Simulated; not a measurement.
# TiS2Sr, r2SCAN: a self-consistent calculation at fixed positions

Program: an electronic-structure code (development build), plane waves with its own PAW datasets. The cell is a known structure type with other elements put in, then strained and with its atoms displaced. It was generated, and needn't be a real material.

## Input

Lengths are in Å, energies in eV and positions fractional. Keys for the starting density, mixing and convergence are left out.

```yaml
crystal:
  lattice:
    - [3.784778, 0.020231, 0.003089]
    - [-1.874869, 3.256729, -0.000227]
    - [0.005166, 0.002544, 6.284831]
  atoms:
    - { symbol: Ti, position: [0.016113, 0.016056, 0.98069] }
    - { symbol: S, position: [0.309603, 0.687373, 0.249684] }
    - { symbol: S, position: [0.622255, 0.399462, 0.783532] }
    - { symbol: Sr, position: [0.063787, 0.058861, 0.501463] }
kpoints:
  mp_grid: { grid: [6, 6, 3], shift: [0.5, 0.0, 0.0] }
magnetization:
  spin_polarized: false
scf:
  occupations: { method: fermi_dirac, width: 0.0493 }
  lower_state_search: "off"
hamiltonian:
  pseudopotentials: { kind: paw }
  xc: r2scan
basis:
  ecutwfc: 500
```

## Result

- Free energy: -7876.3802 eV per cell, -1969.0950 eV per atom (its zero depends on the PAW datasets)
- Energy extrapolated to zero smearing: -7876.3677 eV per cell
- Valence electrons: 34
- k-points at the start of the run: 54
- Spin: not polarised

Electrons near each atom are the smooth valence density's integral over a sphere (radii in Å: Ti 1.40, S 1.32, Sr 1.40). The spheres may overlap, only waves up to 11 Å⁻¹ are summed, and the values aren't ionic charges.

| Atom | Electrons |
|---|---|
| Ti 1 | 10.82 |
| S 2 | 5.53 |
| S 3 | 5.63 |
| Sr 4 | 8.39 |

Long-wave Fourier components of the smooth valence density, as its integral over the cell times exp(-iG·r), in electrons:

| h k l | d, Å | Re | Im |
|---|---|---|---|
| 0 0 1 | 6.285 | 3.33 | 1.20 |
| 1 0 0 | 3.290 | 9.22 | -3.61 |
| 0 1 0 | 3.267 | 8.89 | -1.61 |
| 1 -1 0 | 3.260 | 11.3 | -1.11 |
| 0 0 2 | 3.142 | 6.50 | 2.94 |
| 1 0 1 | 2.917 | -1.56 | 1.44 |
| 1 0 -1 | 2.913 | 6.47 | 1.35 |
| 0 1 1 | 2.900 | 6.29 | 0.51 |
| 0 1 -1 | 2.898 | -1.52 | 0.71 |
| 1 -1 1 | 2.895 | 6.83 | 2.78 |
| 1 -1 -1 | 2.893 | -1.57 | -3.63 |
| 1 0 2 | 2.275 | 9.42 | -0.42 |
| 1 0 -2 | 2.270 | 9.74 | -2.25 |
| 0 1 2 | 2.266 | 10.0 | -1.27 |

This state isn't known to be the ground state.
